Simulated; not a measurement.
# ZnWO6Sr2, r2SCAN: a self-consistent calculation at fixed positions

Program: an electronic-structure code (development build), plane waves with its own PAW datasets. The cell is a slab in vacuum. It was generated, and needn't be a real material.

## Input

Lengths are in Å, energies in eV and positions fractional. Keys for the starting density, mixing and convergence are left out.

```yaml
crystal:
  lattice:
    - [5.558374, 0.0, 0.0]
    - [2.78377, 4.89466, 0.0]
    - [0.0, 0.0, 12.297447]
  atoms:
    - { symbol: Zn, position: [0.746011, 0.676775, 0.264073] }
    - { symbol: W, position: [0.057503, 0.015491, 0.054102] }
    - { symbol: O, position: [0.868344, 0.368639, 0.15394] }
    - { symbol: O, position: [0.426057, 0.883092, 0.168569] }
    - { symbol: O, position: [0.558302, 0.021125, 0.333984] }
    - { symbol: O, position: [0.02541, 0.538141, 0.336858] }
    - { symbol: O, position: [0.588282, 0.54127, 0.343188] }
    - { symbol: O, position: [0.8927, 0.805447, 0.149139] }
    - { symbol: Sr, position: [0.384706, 0.421749, 0.168506] }
    - { symbol: Sr, position: [0.092357, 0.026709, 0.344471] }
kpoints:
  mp_grid: { grid: [4, 4, 1], shift: [0.0, 0.5, 0.0] }
magnetization:
  spin_polarized: false
scf:
  occupations: { method: methfessel_paxton, width: 0.0161 }
  lower_state_search: "off"
hamiltonian:
  pseudopotentials: { kind: paw }
  xc: r2scan
basis:
  ecutwfc: 500
```

## Result

- Free energy: -24234.9816 eV per cell, -2423.4982 eV per atom (its zero depends on the PAW datasets)
- Energy extrapolated to zero smearing: -24234.9818 eV per cell
- Valence electrons: 82
- k-points at the start of the run: 8
- Spin: not polarised

Electrons near each atom are the smooth valence density's integral over a sphere (radii in Å: Zn 1.40, W 1.40, O 0.95, Sr 1.40). The spheres may overlap, only waves up to 11 Å⁻¹ are summed, and the values aren't ionic charges.

| Atom | Electrons |
|---|---|
| Zn 1 | 13.77 |
| W 2 | 11.95 |
| O 3 | 5.58 |
| O 4 | 5.53 |
| O 5 | 5.50 |
| O 6 | 5.68 |
| O 7 | 5.59 |
| O 8 | 5.56 |
| Sr 9 | 8.04 |
| Sr 10 | 7.94 |

Long-wave Fourier components of the smooth valence density, as its integral over the cell times exp(-iG·r), in electrons:

| h k l | d, Å | Re | Im |
|---|---|---|---|
| 0 0 1 | 12.297 | 11.1 | -62.1 |
| 0 0 2 | 6.149 | -23.1 | -4.99 |
| 0 1 0 | 4.895 | 3.60 | 10.4 |
| 1 1 0 | 4.835 | -1.50 | -12.1 |
| 1 0 0 | 4.832 | 8.72 | 7.06 |
| 0 1 1 | 4.548 | 17.7 | 1.90 |
| 0 1 -1 | 4.548 | -3.00 | -4.12 |
| 1 1 1 | 4.500 | 0.76 | 6.50 |
| 1 1 -1 | 4.500 | 17.2 | -8.66 |
| 1 0 1 | 4.497 | 16.8 | -4.95 |
| 1 0 -1 | 4.497 | -0.80 | -1.71 |
| 0 0 3 | 4.099 | 7.50 | -4.22 |
| 0 1 2 | 3.829 | 10.8 | -12.1 |
| 0 1 -2 | 3.829 | 13.0 | -6.74 |

This state isn't known to be the ground state.
